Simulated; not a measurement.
# Bi2Li2F8, r2SCAN: a self-consistent calculation at fixed positions

Program: an electronic-structure code (development build), plane waves with its own PAW datasets. The cell is a known structure type with other elements put in, at an estimated volume, with no exact symmetry. It was generated, and needn't be a real material.

## Input

Lengths are in Å, energies in eV and positions fractional. Keys for the starting density, mixing and convergence are left out.

```yaml
crystal:
  lattice:
    - [0.00078025, 5.38494395, -0.0003058]
    - [5.38253818, 0.00078025, 0.00026923]
    - [2.69137272, 2.69318924, -5.7479329]
  atoms:
    - { symbol: Bi, position: [0.987962, 0.982355, 0.009292] }
    - { symbol: Bi, position: [0.746547, 0.269885, 0.501503] }
    - { symbol: Li, position: [0.474786, 0.475911, 0.995867] }
    - { symbol: Li, position: [0.22758, 0.70996, 0.512864] }
    - { symbol: F, position: [0.342503, 0.401245, 0.654705] }
    - { symbol: F, position: [0.131549, 0.249783, 0.178377] }
    - { symbol: F, position: [0.030422, 0.952989, 0.653726] }
    - { symbol: F, position: [0.702131, 0.594945, 0.152611] }
    - { symbol: F, position: [0.433455, 0.838344, 0.859795] }
    - { symbol: F, position: [0.596908, 0.012287, 0.345517] }
    - { symbol: F, position: [0.732164, 0.284949, 0.82071] }
    - { symbol: F, position: [0.030482, 0.644001, 0.342114] }
kpoints:
  mp_grid: { grid: [4, 4, 3], shift: [0.5, 0.5, 0.0] }
magnetization:
  spin_polarized: false
scf:
  occupations: { method: fermi_dirac }
  lower_state_search: "off"
hamiltonian:
  pseudopotentials: { kind: paw }
  xc: r2scan
basis:
  ecutwfc: 500
```

## Result

- Free energy: -31720.0328 eV per cell, -2643.3361 eV per atom (its zero depends on the PAW datasets)
- Energy extrapolated to zero smearing: -31720.0328 eV per cell
- Valence electrons: 92
- k-points at the start of the run: 24
- Spin: not polarised

Electrons near each atom are the smooth valence density's integral over a sphere (radii in Å: Bi 1.40, Li 1.40, F 0.96). The spheres may overlap, only waves up to 11 Å⁻¹ are summed, and the values aren't ionic charges.

| Atom | Electrons |
|---|---|
| Bi 1 | 12.36 |
| Bi 2 | 12.53 |
| Li 3 | 3.41 |
| Li 4 | 3.34 |
| F 5 | 6.74 |
| F 6 | 6.73 |
| F 7 | 6.71 |
| F 8 | 6.73 |
| F 9 | 6.71 |
| F 10 | 6.71 |
| F 11 | 6.75 |
| F 12 | 6.77 |

Long-wave Fourier components of the smooth valence density, as the integral over the cell of the density times exp(-iG·r), in electrons:

| h k l | d, Å | Re | Im |
|---|---|---|---|
| 0 0 1 | 5.748 | -1.17 | -0.68 |
| 1 0 1 | 4.877 | 7.95 | -10.4 |
| 1 0 0 | 4.876 | 8.43 | 10.3 |
| 0 1 0 | 4.875 | 6.92 | -8.85 |
| 0 1 1 | 4.875 | 11.0 | 12.0 |
| 1 1 1 | 3.807 | -1.18 | 5.43 |
| 1 -1 0 | 3.806 | -0.23 | -1.16 |
| 1 1 2 | 3.174 | 16.2 | -2.36 |
| 1 1 0 | 3.174 | 17.3 | 1.33 |
| 1 -1 1 | 3.174 | 18.0 | 2.01 |
| 1 -1 -1 | 3.173 | 18.9 | 2.77 |
| 1 0 2 | 3.122 | -3.39 | -4.06 |
| 1 0 -1 | 3.122 | -2.60 | 4.24 |
| 0 1 -1 | 3.122 | 1.14 | 2.29 |

This state isn't known to be the ground state.
